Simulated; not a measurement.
# S4Cs2Fe2, PBE +U: a self-consistent calculation at fixed positions

Program: an electronic-structure code (development build), plane waves with its own PAW datasets. The cell is strained, with displaced atoms. It was generated, and needn't be a real material.

## Input

Lengths are in Å, energies in eV and positions fractional. Keys for the starting density, mixing and convergence are left out.

```yaml
crystal:
  lattice:
    - [-0.022195, 0.034533, 5.345099]
    - [7.013696, -0.016725, -0.029197]
    - [3.503965, 5.779929, -2.649174]
  atoms:
    - { symbol: S, position: [0.027892, 0.221057, 0.029127] }
    - { symbol: S, position: [0.997234, 0.788081, 0.993058] }
    - { symbol: Cs, position: [0.332452, 0.68254, 0.643901] }
    - { symbol: Cs, position: [0.678723, 0.345413, 0.318221] }
    - { symbol: Fe, position: [0.214267, 0.029994, 0.979597], spin: 4, spin_axis: [-0.45826, -0.43305, 0.77618] }
    - { symbol: Fe, position: [0.775178, 0.013683, 0.96811], spin: 4, spin_axis: [0.36612, -0.69831, -0.61507] }
    - { symbol: S, position: [0.706046, 0.810623, 0.329926] }
    - { symbol: S, position: [0.346711, 0.148283, 0.72744] }
kpoints:
  mp_grid: { grid: [4, 3, 3], shift: [0.0, 0.0, 0.5] }
magnetization:
  noncollinear: true
  spin_orbit: false
scf:
  occupations: { method: methfessel_paxton, width: 0.0851 }
hamiltonian:
  pseudopotentials: { kind: paw }
  xc: pbe
  hubbard:
    projectors: all-electron-ortho-atomic
    sites: [{ species: Fe, l: d, u_eff: 6.02 }]
basis:
  ecutwfc: 420
```

## Result

- Free energy: -23907.1349 eV per cell, -2988.3919 eV per atom (its zero depends on the PAW datasets)
- Energy extrapolated to zero smearing: -23907.1349 eV per cell
- Valence electrons: 74
- k-points at the start of the run: 36
- Spin: spinor wavefunctions
- Total spin moment of the cell: about (0.0, 0.0, 0.0) μB

Electrons near each atom are the smooth valence density's integral over a sphere (radii in Å: S 1.32, Cs 1.40, Fe 1.40). The spheres may overlap, only waves up to 11 Å⁻¹ are summed, and the values aren't ionic charges. The spin moments are the program's own, under a smooth weight round each atom that overlaps its neighbours', so an atom can show some of a neighbour's spin and they needn't add up to the total.

| Atom | Electrons | Spin moment (x, y, z), μB |
|---|---|---|
| S 1 | 5.88 | -0.06, 0.02, 0.10 |
| S 2 | 5.98 | 0.07, -0.02, -0.11 |
| Cs 3 | 6.71 | 0.00, 0.00, 0.00 |
| Cs 4 | 6.69 | 0.00, 0.00, 0.00 |
| Fe 5 | 16.76 | -1.49, 0.51, 2.51 |
| Fe 6 | 16.58 | 1.50, -0.51, -2.52 |
| S 7 | 5.25 | 0.02, -0.01, -0.04 |
| S 8 | 5.70 | -0.05, 0.02, 0.09 |

Eigenvalues of the Hubbard occupation matrices (spin and orbital together):

- Fe 5 3d: 0.13 0.15 0.39 0.50 0.52 0.93 0.96 0.98 0.99 0.99
- Fe 6 3d: 0.10 0.13 0.33 0.49 0.60 0.93 0.96 0.98 0.99 0.99

Long-wave Fourier components of the smooth valence density, as its integral over the cell times exp(-iG·r), in electrons:

| h k l | d, Å | Re | Im |
|---|---|---|---|
| 0 1 0 | 6.016 | 29.1 | -2.74 |
| 0 1 1 | 5.991 | 30.0 | 0.05 |
| 0 0 1 | 5.805 | 28.1 | 3.74 |
| 1 0 0 | 4.879 | 5.05 | 0.35 |
| 1 0 -1 | 4.831 | 2.79 | -0.15 |
| 1 -1 -1 | 4.268 | 11.0 | 0.31 |
| 1 1 0 | 4.234 | 6.30 | -1.42 |
| 0 2 1 | 3.507 | 32.0 | -1.78 |
| 1 -1 0 | 3.461 | 7.36 | -0.43 |
| 1 1 1 | 3.433 | 0.89 | -0.42 |
| 1 -1 -2 | 3.417 | 4.48 | -0.43 |
| 1 1 -1 | 3.409 | 3.59 | -0.06 |
| 0 1 -1 | 3.395 | 26.4 | -10.6 |
| 0 1 2 | 3.382 | 25.1 | 7.05 |

This state isn't known to be the ground state.
